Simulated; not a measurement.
# RhCe2In8, PBE: a self-consistent calculation at fixed positions

Program: an electronic-structure code (development build), plane waves with its own PAW datasets. The cell is disordered. It was generated, and needn't be a real material.

## Input

Lengths are in Å, energies in eV and positions fractional. Keys for the starting density, mixing and convergence are left out.

```yaml
crystal:
  lattice:
    - [7.339741, 1.119858, -0.223499]
    - [-0.216051, 6.077287, 0.407193]
    - [-0.122833, 0.242113, 6.559002]
  atoms:
    - { symbol: Rh, position: [0.22319, 0.081409, 0.064801] }
    - { symbol: Ce, position: [0.335227, 0.566878, 0.245085] }
    - { symbol: Ce, position: [0.156345, 0.999828, 0.547228] }
    - { symbol: In, position: [0.489804, 0.182377, 0.786445] }
    - { symbol: In, position: [0.948627, 0.384607, 0.210747] }
    - { symbol: In, position: [0.73935, 0.890188, 0.582401] }
    - { symbol: In, position: [0.869448, 0.159111, 0.871703] }
    - { symbol: In, position: [0.119785, 0.524205, 0.80629] }
    - { symbol: In, position: [0.70518, 0.43134, 0.522816] }
    - { symbol: In, position: [0.761108, 0.824302, 0.160469] }
    - { symbol: In, position: [0.477555, 0.655397, 0.790297] }
kpoints:
  mp_grid: { grid: [3, 3, 3], shift: [0.0, 0.5, 0.0] }
magnetization:
  spin_polarized: false
scf:
  occupations: { method: fermi_dirac }
  lower_state_search: "off"
hamiltonian:
  pseudopotentials: { kind: paw }
  xc: pbe
basis:
  ecutwfc: 420
```

## Result

- Free energy: -64335.4708 eV per cell, -5848.6792 eV per atom (its zero depends on the PAW datasets)
- Energy extrapolated to zero smearing: -64335.1417 eV per cell
- Valence electrons: 145
- k-points at the start of the run: 14
- Spin: not polarised

Electrons near each atom are the smooth valence density's integral over a sphere (radii in Å: Rh 1.40, Ce 1.40, In 1.40). The spheres may overlap, only waves up to 11 Å⁻¹ are summed, and the values aren't ionic charges.

| Atom | Electrons |
|---|---|
| Rh 1 | 16.02 |
| Ce 2 | 9.29 |
| Ce 3 | 9.32 |
| In 4 | 11.58 |
| In 5 | 11.59 |
| In 6 | 11.58 |
| In 7 | 11.67 |
| In 8 | 11.47 |
| In 9 | 11.62 |
| In 10 | 11.44 |
| In 11 | 11.59 |

Long-wave Fourier components of the smooth valence density, as its integral over the cell times exp(-iG·r), in electrons:

| h k l | d, Å | Re | Im |
|---|---|---|---|
| 1 0 0 | 7.369 | 4.26 | 3.99 |
| 0 0 1 | 6.519 | 10.3 | 14.7 |
| 0 1 0 | 6.019 | 2.56 | -7.22 |
| 1 0 -1 | 5.023 | 8.49 | -2.77 |
| 1 1 0 | 4.958 | -2.21 | -11.7 |
| 1 0 1 | 4.753 | 4.71 | -30.8 |
| 0 1 1 | 4.686 | 10.8 | -6.06 |
| 1 -1 0 | 4.412 | 8.06 | 11.2 |
| 0 1 -1 | 4.198 | 2.27 | -12.3 |
| 1 1 1 | 4.052 | -21.0 | 6.89 |
| 1 -1 -1 | 3.864 | 2.00 | 16.7 |
| 1 1 -1 | 3.849 | 4.28 | -12.0 |
| 2 0 0 | 3.684 | -17.6 | -0.15 |
| 1 -1 1 | 3.475 | -3.43 | 1.56 |

This state isn't known to be the ground state.
